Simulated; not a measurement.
# RhSm2CoO5, r2SCAN: a self-consistent calculation at fixed positions

Program: an electronic-structure code (development build), plane waves with its own PAW datasets. The cell is a known structure type with other elements put in, at an estimated volume. It was generated, and needn't be a real material.

## Input

Lengths are in Å, energies in eV and positions fractional. Keys for the starting density, mixing and convergence are left out.

```yaml
crystal:
  lattice:
    - [0.0, 5.59414727, 0.0]
    - [3.58980626, 0.0, 0.0]
    - [1.79490363, 2.79707313, -5.54534137]
  atoms:
    - { symbol: Rh, position: [0.0, 0.0, 0.0] }
    - { symbol: Sm, position: [0.7033, 0.2033, 0.5934] }
    - { symbol: Sm, position: [0.2967, 0.7967, 0.4066] }
    - { symbol: Co, position: [0.5, 0.5, 0.0] }
    - { symbol: O, position: [0.5, 0.0, 0.0] }
    - { symbol: O, position: [0.11, 0.353, 0.294] }
    - { symbol: O, position: [0.596, 0.353, 0.294] }
    - { symbol: O, position: [0.89, 0.647, 0.706] }
    - { symbol: O, position: [0.404, 0.647, 0.706] }
kpoints:
  mp_grid: { grid: [4, 5, 3], shift: [0.5, 0.5, 0.5] }
magnetization:
  spin_polarized: true
scf:
  occupations: { method: fermi_dirac }
hamiltonian:
  pseudopotentials: { kind: paw }
  xc: r2scan
total_charge: -1
basis:
  ecutwfc: 500
```

## Result

- Free energy: -30895.6529 eV per cell, -3432.8503 eV per atom (its zero depends on the PAW datasets)
- Energy extrapolated to zero smearing: -30895.5967 eV per cell
- Valence electrons: 97
- k-points at the start of the run: 30 (the crystal's symmetry wasn't imposed)
- Spin: collinear
- Total spin moment of the cell: about -6.1 μB

Electrons near each atom are the smooth valence density's integral over a sphere (radii in Å: Rh 1.40, Sm 1.40, Co 1.39, O 0.95). The spheres may overlap, only waves up to 11 Å⁻¹ are summed, and the values aren't ionic charges. The spin moments are the program's own, from other spheres that don't overlap.

| Atom | Electrons | Spin moment, μB |
|---|---|---|
| Rh 1 | 15.70 | 1.67 |
| Sm 2 | 14.12 | -4.90 |
| Sm 3 | 14.12 | -4.90 |
| Co 4 | 17.66 | 1.74 |
| O 5 | 5.92 | 0.12 |
| O 6 | 5.77 | 0.10 |
| O 7 | 5.77 | 0.11 |
| O 8 | 5.77 | 0.11 |
| O 9 | 5.77 | 0.10 |

Long-wave Fourier components of the smooth valence density, as its integral over the cell times exp(-iG·r), in electrons:

| h k l | d, Å | Re | Im |
|---|---|---|---|
| 0 0 1 | 5.545 | 7.85 | 0.00 |
| 1 0 0 | 4.995 | -14.0 | 0.00 |
| 1 0 1 | 4.995 | -14.0 | 0.00 |
| 0 1 1 | 3.415 | -2.78 | 0.00 |
| 0 1 0 | 3.415 | -2.78 | 0.00 |
| 1 0 -1 | 3.084 | 8.30 | -0.01 |
| 1 0 2 | 3.084 | 8.30 | -0.01 |
| 1 1 1 | 3.021 | 2.00 | 0.01 |
| 1 -1 0 | 3.021 | 2.00 | 0.01 |
| 2 0 1 | 2.797 | 25.4 | -0.02 |
| 0 0 2 | 2.773 | 17.8 | 0.00 |
| 1 -1 -1 | 2.653 | 29.8 | -0.01 |
| 1 1 2 | 2.653 | 29.8 | -0.01 |
| 1 1 0 | 2.653 | 29.8 | -0.01 |

This state isn't known to be the ground state. An open f shell has many self-consistent states, and a run often ends in a higher one.
